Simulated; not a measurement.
# COI2, r2SCAN: a self-consistent calculation at fixed positions

Program: an electronic-structure code (development build), plane waves with its own PAW datasets. The system is an isolated atom, molecule or cluster in a periodic box.

## Input

Lengths are in Å, energies in eV and positions fractional. Keys for the starting density, mixing and convergence are left out.

```yaml
crystal:
  lattice:
    - [9.949671, 0.0, 0.0]
    - [0.0, 12.19568, 0.0]
    - [0.0, 0.0, 12.625111]
  atoms:
    - { symbol: C, position: [0.544805116, 0.539337846, 0.532222832], spin: 1.0 }
    - { symbol: O, position: [0.486772805, 0.604617557, 0.616502682], spin: 1.0 }
    - { symbol: I, position: [0.492443217, 0.62120975, 0.383497318] }
    - { symbol: I, position: [0.455194884, 0.37879025, 0.52992206] }
kpoints:
  mp_grid: { grid: [1, 1, 1], shift: [0.0, 0.0, 0.0] }
magnetization:
  spin_polarized: true
scf:
  occupations: { method: fermi_dirac }
hamiltonian:
  pseudopotentials: { kind: paw }
  xc: r2scan
basis:
  ecutwfc: 500
```

## Result

- Free energy: -15870.9344 eV per cell, -3967.7336 eV per atom (its zero depends on the PAW datasets)
- Energy extrapolated to zero smearing: -15870.9298 eV per cell
- Valence electrons: 44
- k-points at the start of the run: 1
- Spin: collinear, with every site's spin moment under 0.01 μB

Electrons near each atom are the smooth valence density's integral over a sphere (radii in Å: C 1.06, O 0.95, I 1.40). The spheres may overlap, only waves up to 11 Å⁻¹ are summed, and the values aren't ionic charges.

| Atom | Electrons |
|---|---|
| C 1 | 3.76 |
| O 2 | 5.55 |
| I 3 | 15.05 |
| I 4 | 15.07 |

Long-wave Fourier components of the smooth valence density, as the integral over the cell of the density times exp(-iG·r), in electrons:

| h k l | d, Å | Re | Im |
|---|---|---|---|
| 0 0 1 | 12.625 | -36.4 | -3.06 |
| 0 1 0 | 12.196 | -32.1 | 4.62 |
| 1 0 0 | 9.950 | -40.9 | -4.62 |
| 0 1 1 | 8.771 | 33.2 | 0.66 |
| 0 1 -1 | 8.771 | 19.9 | -2.68 |
| 1 0 1 | 7.815 | 34.3 | 7.09 |
| 1 0 -1 | 7.815 | 33.3 | 1.19 |
| 1 1 0 | 7.710 | 27.5 | -1.70 |
| 1 -1 0 | 7.710 | 32.2 | 7.88 |
| 1 1 1 | 6.580 | -28.8 | -3.71 |
| 1 1 -1 | 6.580 | -15.8 | 0.88 |
| 1 -1 1 | 6.580 | -21.2 | -5.04 |
| 1 -1 -1 | 6.580 | -32.9 | -3.13 |
| 0 0 2 | 6.313 | 18.9 | 2.38 |

This state isn't known to be the ground state.
